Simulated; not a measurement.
# Au4Li2, a composed functional: a self-consistent calculation at fixed positions

Program: an electronic-structure code (development build), plane waves with its own PAW datasets. The cell is a known structure type with other elements put in, at an estimated volume. It was generated, and needn't be a real material.

## Input

Lengths are in Å, energies in eV and positions fractional. Keys for the starting density, mixing and convergence are left out.

```yaml
crystal:
  lattice:
    - [-4.683299, 0.0, 0.0]
    - [0.0, 0.0, 4.80928]
    - [0.0, 4.240366, 2.40464]
  atoms:
    - { symbol: Au, position: [0.5, 0.83, 0.34] }
    - { symbol: Au, position: [0.5, 0.17, 0.66] }
    - { symbol: Au, position: [0.0, 0.39, 0.34] }
    - { symbol: Au, position: [0.0, 0.73, 0.66] }
    - { symbol: Li, position: [0.0, 0.06, 0.0] }
    - { symbol: Li, position: [0.5, 0.5, 0.0] }
kpoints:
  mp_grid: { grid: [4, 4, 4], shift: [0.0, 0.0, 0.5] }
magnetization:
  spin_polarized: false
scf:
  occupations: { method: fermi_dirac }
  lower_state_search: "off"
hamiltonian:
  pseudopotentials: { kind: paw }
  xc: { exchange: { b88: 0.73, pbe: 0.27 }, correlation: lyp }
basis:
  ecutwfc: 420
```

## Result

- Free energy: -53071.6418 eV per cell, -8845.2736 eV per atom (its zero depends on the PAW datasets)
- Energy extrapolated to zero smearing: -53071.6139 eV per cell
- Valence electrons: 82
- k-points at the start of the run: 18
- Spin: not polarised

Electrons near each atom are the smooth valence density's integral over a sphere (radii in Å: Au 1.40, Li 1.40). The spheres may overlap, only waves up to 11 Å⁻¹ are summed, and the values aren't ionic charges.

| Atom | Electrons |
|---|---|
| Au 1 | 17.94 |
| Au 2 | 17.94 |
| Au 3 | 17.94 |
| Au 4 | 17.94 |
| Li 5 | 2.91 |
| Li 6 | 2.91 |

Long-wave Fourier components of the smooth valence density, as its integral over the cell times exp(-iG·r), in electrons:

| h k l | d, Å | Re | Im |
|---|---|---|---|
| 0 0 1 | 4.240 | -27.1 | 0.00 |
| 0 1 0 | 4.183 | 0.83 | 4.38 |
| 0 1 1 | 4.183 | 0.83 | 4.38 |
| 1 1 0 | 3.120 | -18.9 | 3.61 |
| 1 1 1 | 3.120 | -18.9 | 3.61 |
| 1 -1 0 | 3.120 | -18.9 | -3.61 |
| 1 -1 -1 | 3.120 | -18.9 | -3.61 |
| 0 1 2 | 2.437 | -1.43 | -7.49 |
| 0 1 -1 | 2.437 | -1.43 | -7.49 |
| 0 2 1 | 2.405 | 34.9 | -13.8 |
| 2 0 0 | 2.342 | 39.0 | 0.00 |
| 1 1 2 | 2.162 | 33.8 | -6.44 |
| 1 1 -1 | 2.162 | 33.8 | -6.44 |
| 1 -1 1 | 2.162 | 33.8 | 6.44 |

This state isn't known to be the ground state.
